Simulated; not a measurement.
# O4Ag2Co2, r2SCAN with spin-orbit coupling: a self-consistent calculation at fixed positions

Program: an electronic-structure code (development build), plane waves with its own PAW datasets. The cell is a known structure type with other elements put in, at an estimated volume. It was generated, and needn't be a real material.

## Input

Lengths are in Å, energies in eV and positions fractional. Keys for the starting density, mixing and convergence are left out.

```yaml
crystal:
  lattice:
    - [2.874233, 0.0, 0.0]
    - [-1.437116, 2.489162, 0.0]
    - [0.0, 0.0, 11.730998]
  atoms:
    - { symbol: O, position: [0.3333, 0.6667, 0.0804] }
    - { symbol: O, position: [0.6666, 0.3333, 0.5804] }
    - { symbol: O, position: [0.3333, 0.6667, 0.4196] }
    - { symbol: O, position: [0.6667, 0.3334, 0.9196] }
    - { symbol: Ag, position: [0.3333, 0.6667, 0.25] }
    - { symbol: Ag, position: [0.6666, 0.3333, 0.75] }
    - { symbol: Co, position: [0.0, 0.0, 0.0], spin: 3, spin_axis: [0.0, 0.0, 1.0] }
    - { symbol: Co, position: [0.0, 0.0, 0.5], spin: 3, spin_axis: [0.0, 0.0, 1.0] }
kpoints:
  mp_grid: { grid: [7, 7, 2], shift: [0.0, 0.0, 0.0] }
magnetization:
  noncollinear: true
  spin_orbit: true
scf:
  occupations: { method: fermi_dirac }
hamiltonian:
  pseudopotentials: { kind: paw_fr }
  xc: r2scan
basis:
  ecutwfc: 500
```

## Result

- Free energy: -27724.3510 eV per cell, -3465.5439 eV per atom (its zero depends on the PAW datasets)
- Energy extrapolated to zero smearing: -27724.3504 eV per cell
- Valence electrons: 96
- k-points at the start of the run: 98
- Spin: spinor wavefunctions, with every site's spin moment under 0.01 μB

Electrons near each atom are the smooth valence density's integral over a sphere (radii in Å: O 0.95, Ag 1.40, Co 1.39). The spheres may overlap, only waves up to 11 Å⁻¹ are summed, and the values aren't ionic charges.

| Atom | Electrons |
|---|---|
| O 1 | 5.79 |
| O 2 | 5.79 |
| O 3 | 5.79 |
| O 4 | 5.79 |
| Ag 5 | 18.41 |
| Ag 6 | 18.41 |
| Co 7 | 17.89 |
| Co 8 | 17.89 |

Long-wave Fourier components of the smooth valence density, as its integral over the cell times exp(-iG·r), in electrons:

| h k l | d, Å | Re | Im |
|---|---|---|---|
| 0 0 2 | 5.865 | 9.01 | 0.00 |
| 0 0 4 | 2.933 | 42.0 | 0.00 |
| 0 1 0 | 2.489 | 4.04 | 0.00 |
| 1 0 0 | 2.489 | 4.03 | 0.00 |
| 1 -1 0 | 2.489 | 4.03 | -0.01 |
| 0 1 1 | 2.435 | 24.6 | 0.00 |
| 0 1 -1 | 2.435 | -24.6 | 0.00 |
| 1 0 1 | 2.435 | -24.6 | -0.01 |
| 1 0 -1 | 2.435 | 24.6 | 0.01 |
| 1 -1 1 | 2.435 | 24.6 | 0.01 |
| 1 -1 -1 | 2.435 | -24.6 | -0.01 |
| 0 1 2 | 2.291 | 27.4 | 0.00 |
| 0 1 -2 | 2.291 | 27.4 | 0.00 |
| 1 0 2 | 2.291 | 27.4 | 0.00 |

This state isn't known to be the ground state.
